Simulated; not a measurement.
# InKRb2F6, a composed functional: a self-consistent calculation at fixed positions

Program: an electronic-structure code (development build), plane waves with its own PAW datasets. The cell is a slab in vacuum. It was generated, and needn't be a real material.

## Input

Lengths are in Å, energies in eV and positions fractional. Keys for the starting density, mixing and convergence are left out.

```yaml
crystal:
  lattice:
    - [6.409, 0.0, 0.0]
    - [-3.340224, 5.663114, 0.0]
    - [0.0, 0.0, 14.553521]
  atoms:
    - { symbol: In, position: [0.147362, 0.868265, 0.131501] }
    - { symbol: K, position: [0.804225, 0.17451, 0.311422] }
    - { symbol: Rb, position: [0.777697, 0.204549, 0.058374] }
    - { symbol: Rb, position: [0.473323, 0.557422, 0.229834] }
    - { symbol: F, position: [0.017939, 0.061456, 0.226113] }
    - { symbol: F, position: [0.809156, 0.736118, 0.083501] }
    - { symbol: F, position: [0.211101, 0.685009, 0.045269] }
    - { symbol: F, position: [0.451257, 0.01429, 0.217774] }
    - { symbol: F, position: [0.013133, 0.587309, 0.207696] }
    - { symbol: F, position: [0.279708, 0.188818, 0.05872] }
kpoints:
  mp_grid: { grid: [3, 3, 1], shift: [0.5, 0.5, 0.0] }
magnetization:
  spin_polarized: false
scf:
  occupations: { method: fermi_dirac }
  lower_state_search: "off"
hamiltonian:
  pseudopotentials: { kind: paw }
  xc: { exchange: { b88: 0.86, rpbe: 0.14 }, correlation: vwn5 }
basis:
  ecutwfc: 420
```

## Result

- Free energy: -18803.4860 eV per cell, -1880.3486 eV per atom (its zero depends on the PAW datasets)
- Energy extrapolated to zero smearing: -18803.4860 eV per cell
- Valence electrons: 82
- k-points at the start of the run: 5
- Spin: not polarised

Electrons near each atom are the smooth valence density's integral over a sphere (radii in Å: In 1.40, K 1.40, Rb 1.40, F 0.96). The spheres may overlap, only waves up to 11 Å⁻¹ are summed, and the values aren't ionic charges.

| Atom | Electrons |
|---|---|
| In 1 | 11.96 |
| K 2 | 7.93 |
| Rb 3 | 7.44 |
| Rb 4 | 7.44 |
| F 5 | 6.72 |
| F 6 | 6.74 |
| F 7 | 6.76 |
| F 8 | 6.74 |
| F 9 | 6.77 |
| F 10 | 6.69 |

Long-wave Fourier components of the smooth valence density, as its integral over the cell times exp(-iG·r), in electrons:

| h k l | d, Å | Re | Im |
|---|---|---|---|
| 0 0 1 | 14.553 | 38.3 | -57.3 |
| 0 0 2 | 7.277 | -12.8 | -35.5 |
| 0 1 0 | 5.663 | 12.5 | 4.21 |
| 1 -1 0 | 5.635 | -7.65 | -7.98 |
| 1 0 0 | 5.520 | 13.0 | -6.34 |
| 0 1 1 | 5.278 | 7.24 | -1.55 |
| 0 1 -1 | 5.278 | 1.61 | 17.8 |
| 1 -1 1 | 5.255 | -6.28 | -6.92 |
| 1 -1 -1 | 5.255 | 2.51 | -16.0 |
| 1 0 1 | 5.162 | 4.48 | -18.4 |
| 1 0 -1 | 5.162 | 10.3 | -1.04 |
| 0 0 3 | 4.851 | -4.89 | -4.40 |
| 0 1 2 | 4.469 | 9.65 | -4.27 |
| 0 1 -2 | 4.469 | -16.8 | 6.34 |

This state isn't known to be the ground state.
